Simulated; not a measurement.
# Tb2Cr2O8, r2SCAN: a self-consistent calculation at fixed positions

Program: an electronic-structure code (development build), plane waves with its own PAW datasets. The cell is disordered. It was generated, and needn't be a real material.

## Input

Lengths are in Å, energies in eV and positions fractional. Keys for the starting density, mixing and convergence are left out.

```yaml
crystal:
  lattice:
    - [5.366776, 1.03963, 1.331013]
    - [0.294757, 4.933097, -0.226123]
    - [-0.977174, -0.177427, 6.176737]
  atoms:
    - { symbol: Tb, position: [0.425908, 0.294378, 0.295219] }
    - { symbol: Tb, position: [0.835493, 0.668705, 0.47404] }
    - { symbol: Cr, position: [0.7482, 0.445961, 0.917045] }
    - { symbol: Cr, position: [0.276381, 0.902858, 0.623028] }
    - { symbol: O, position: [0.153472, 0.787434, 0.184158] }
    - { symbol: O, position: [0.908211, 0.094689, 0.269593] }
    - { symbol: O, position: [0.443107, 0.819477, 0.059191] }
    - { symbol: O, position: [0.754654, 0.867377, 0.087257] }
    - { symbol: O, position: [0.647032, 0.184569, 0.642806] }
    - { symbol: O, position: [0.083005, 0.210265, 0.056306] }
    - { symbol: O, position: [0.506139, 0.074352, 0.885546] }
    - { symbol: O, position: [0.934, 0.923084, 0.850659] }
kpoints:
  mp_grid: { grid: [4, 4, 3], shift: [0.5, 0.5, 0.0] }
magnetization:
  spin_polarized: false
scf:
  occupations: { method: fermi_dirac, width: 0.0298 }
  lower_state_search: standard
hamiltonian:
  pseudopotentials: { kind: paw }
  xc: r2scan
basis:
  ecutwfc: 500
```

## Result

- Free energy: -31189.6071 eV per cell, -2599.1339 eV per atom (its zero depends on the PAW datasets)
- Energy extrapolated to zero smearing: -31189.5851 eV per cell
- Valence electrons: 114
- k-points at the start of the run: 24
- Spin: not polarised

Electrons near each atom are the smooth valence density's integral over a sphere (radii in Å: Tb 1.40, Cr 1.40, O 0.95). The spheres may overlap, only waves up to 11 Å⁻¹ are summed, and the values aren't ionic charges.

| Atom | Electrons |
|---|---|
| Tb 1 | 16.67 |
| Tb 2 | 16.69 |
| Cr 3 | 12.82 |
| Cr 4 | 12.75 |
| O 5 | 5.40 |
| O 6 | 5.42 |
| O 7 | 5.42 |
| O 8 | 5.43 |
| O 9 | 5.48 |
| O 10 | 5.37 |
| O 11 | 5.40 |
| O 12 | 5.40 |

Long-wave Fourier components of the smooth valence density, as the integral over the cell of the density times exp(-iG·r), in electrons:

| h k l | d, Å | Re | Im |
|---|---|---|---|
| 0 0 1 | 6.202 | 1.93 | -8.39 |
| 1 0 0 | 5.447 | -4.35 | 12.6 |
| 0 1 0 | 4.788 | 11.4 | 2.42 |
| 1 0 1 | 4.316 | -8.01 | 5.11 |
| 1 1 0 | 4.115 | -2.44 | 0.38 |
| 0 1 -1 | 3.997 | 9.71 | -14.0 |
| 1 0 -1 | 3.901 | 6.01 | 3.23 |
| 0 1 1 | 3.612 | -3.09 | -2.02 |
| 1 1 -1 | 3.450 | -8.29 | -13.5 |
| 1 1 1 | 3.409 | 21.9 | -5.06 |
| 1 -1 0 | 3.234 | 2.43 | -28.8 |
| 0 0 2 | 3.101 | 5.94 | 1.06 |
| 1 -1 1 | 3.035 | 3.94 | -2.63 |
| 1 0 2 | 2.821 | -9.67 | 14.7 |

This state isn't known to be the ground state. Spin polarisation was switched off, and a magnetic state may lie much lower.
